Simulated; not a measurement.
# P2Ni2Y, LC-ωPBE: a self-consistent calculation at fixed positions

Program: an electronic-structure code (development build), plane waves with its own PAW datasets. The cell is a crystal's, with a point defect. It was generated, and needn't be a real material.

## Input

Lengths are in Å, energies in eV and positions fractional. Keys for the starting density, mixing and convergence are left out.

```yaml
crystal:
  lattice:
    - [0.008632, 3.930255, 0.040232]
    - [3.902545, 0.008632, -0.011125]
    - [1.969039, 1.920798, -4.764689]
  atoms:
    - { symbol: P, position: [0.370462, 0.362508, 0.234268] }
    - { symbol: P, position: [0.60868, 0.622089, 0.780917] }
    - { symbol: Ni, position: [0.771319, 0.267202, 0.487729] }
    - { symbol: "Y", position: [0.254736, 0.738225, 0.521578] }
    - { symbol: Ni, position: [0.970541, 0.010938, 0.004845] }
kpoints:
  mp_grid: { grid: [3, 3, 3], shift: [0, 0, 0] }
magnetization:
  spin_polarized: false
scf:
  occupations: { method: gaussian, width: 0.0232 }
hamiltonian:
  pseudopotentials: { kind: paw }
  xc: lc_wpbe
basis:
  ecutwfc: 420
```

## Result

The hybrid ran on the mesh above. Its free energy and density were then corrected to a 5×5×4 mesh, by adding the change that a PBE run showed between the two meshes.

- Free energy: -17038.3673 eV per cell, -3407.6735 eV per atom (its zero depends on the PAW datasets)
- Valence electrons: 57
- k-points at the start of the run: 14
- Spin: not polarised

Electrons near each atom are the smooth valence density's integral over a sphere (radii in Å: P 1.39, Ni 1.38, Y 1.40). The spheres may overlap, only waves up to 11 Å⁻¹ are summed, and the values aren't ionic charges.

| Atom | Electrons |
|---|---|
| P 1 | 5.17 |
| P 2 | 5.19 |
| Ni 3 | 18.08 |
| Y 4 | 9.71 |
| Ni 5 | 17.26 |

Long-wave Fourier components of the smooth valence density, as its integral over the cell times exp(-iG·r), in electrons:

| h k l | d, Å | Re | Im |
|---|---|---|---|
| 0 0 1 | 4.778 | -6.91 | -0.69 |
| 1 0 0 | 3.661 | 12.7 | 10.6 |
| 0 1 1 | 3.620 | 10.7 | 6.81 |
| 1 0 1 | 3.608 | 11.0 | -6.16 |
| 0 1 0 | 3.606 | 9.29 | -9.42 |
| 1 1 1 | 2.775 | -1.72 | 3.96 |
| 1 -1 0 | 2.763 | -2.24 | 4.21 |
| 1 0 -1 | 2.500 | 10.4 | -5.07 |
| 0 1 2 | 2.475 | 14.7 | -9.88 |
| 0 1 -1 | 2.461 | 16.8 | 7.74 |
| 1 0 2 | 2.450 | 11.9 | 9.87 |
| 1 -1 -1 | 2.411 | 28.0 | 2.31 |
| 1 1 0 | 2.411 | 27.7 | -1.32 |
| 0 0 2 | 2.389 | 25.7 | 0.24 |

This state isn't known to be the ground state.
